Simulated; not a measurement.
# Cr2O3, PBEsol: a self-consistent calculation at fixed positions

Program: an electronic-structure code (development build), plane waves with its own PAW datasets. The system is an isolated atom, molecule or cluster in a periodic box.

## Input

Lengths are in Å, energies in eV and positions fractional. Keys for the starting density, mixing and convergence are left out.

```yaml
crystal:
  lattice:
    - [15.371161, 0.0, 0.0]
    - [0.0, 15.371161, 0.0]
    - [0.0, 0.0, 15.371161]
  atoms:
    - { symbol: Cr, position: [0.5, 0.5, 0.5] }
    - { symbol: O, position: [0.506800377, 0.493199623, 0.372405576] }
    - { symbol: O, position: [0.372405576, 0.506800377, 0.506800377] }
    - { symbol: O, position: [0.506800377, 0.372405576, 0.493199623] }
    - { symbol: Cr, position: [0.634394801, 0.365605199, 0.5] }
kpoints:
  mp_grid: { grid: [1, 1, 1], shift: [0.0, 0.0, 0.0] }
magnetization:
  spin_polarized: false
scf:
  occupations: { method: fermi_dirac }
  lower_state_search: "off"
hamiltonian:
  pseudopotentials: { kind: paw }
  xc: pbesol
basis:
  ecutwfc: 420
```

## Result

- Free energy: -8365.9213 eV per cell, -1673.1843 eV per atom (its zero depends on the PAW datasets)
- Energy extrapolated to zero smearing: -8365.6143 eV per cell
- Valence electrons: 46
- k-points at the start of the run: 1
- Spin: not polarised

Electrons near each atom are the smooth valence density's integral over a sphere (radii in Å: Cr 1.40, O 0.95). The spheres may overlap, only waves up to 11 Å⁻¹ are summed, and the values aren't ionic charges.

| Atom | Electrons |
|---|---|
| Cr 1 | 13.29 |
| O 2 | 5.30 |
| O 3 | 5.30 |
| O 4 | 5.44 |
| Cr 5 | 12.86 |

Long-wave Fourier components of the smooth valence density, as its integral over the cell times exp(-iG·r), in electrons:

| h k l | d, Å | Re | Im |
|---|---|---|---|
| 0 0 1 | 15.371 | -43.3 | -4.48 |
| 0 1 0 | 15.371 | -38.9 | -14.4 |
| 1 0 0 | 15.371 | -38.9 | 5.97 |
| 0 1 1 | 10.869 | 36.0 | 18.4 |
| 0 1 -1 | 10.869 | 36.7 | 9.76 |
| 1 0 1 | 10.869 | 36.8 | -1.27 |
| 1 0 -1 | 10.869 | 36.0 | -10.3 |
| 1 1 0 | 10.869 | 41.1 | 8.51 |
| 1 -1 0 | 10.869 | 25.9 | -13.6 |
| 1 1 1 | 8.874 | -38.6 | -12.7 |
| 1 1 -1 | 8.874 | -38.6 | -4.03 |
| 1 -1 1 | 8.874 | -24.3 | 8.86 |
| 1 -1 -1 | 8.874 | -22.9 | 17.6 |
| 0 0 2 | 7.686 | 36.8 | 5.95 |

This state isn't known to be the ground state.
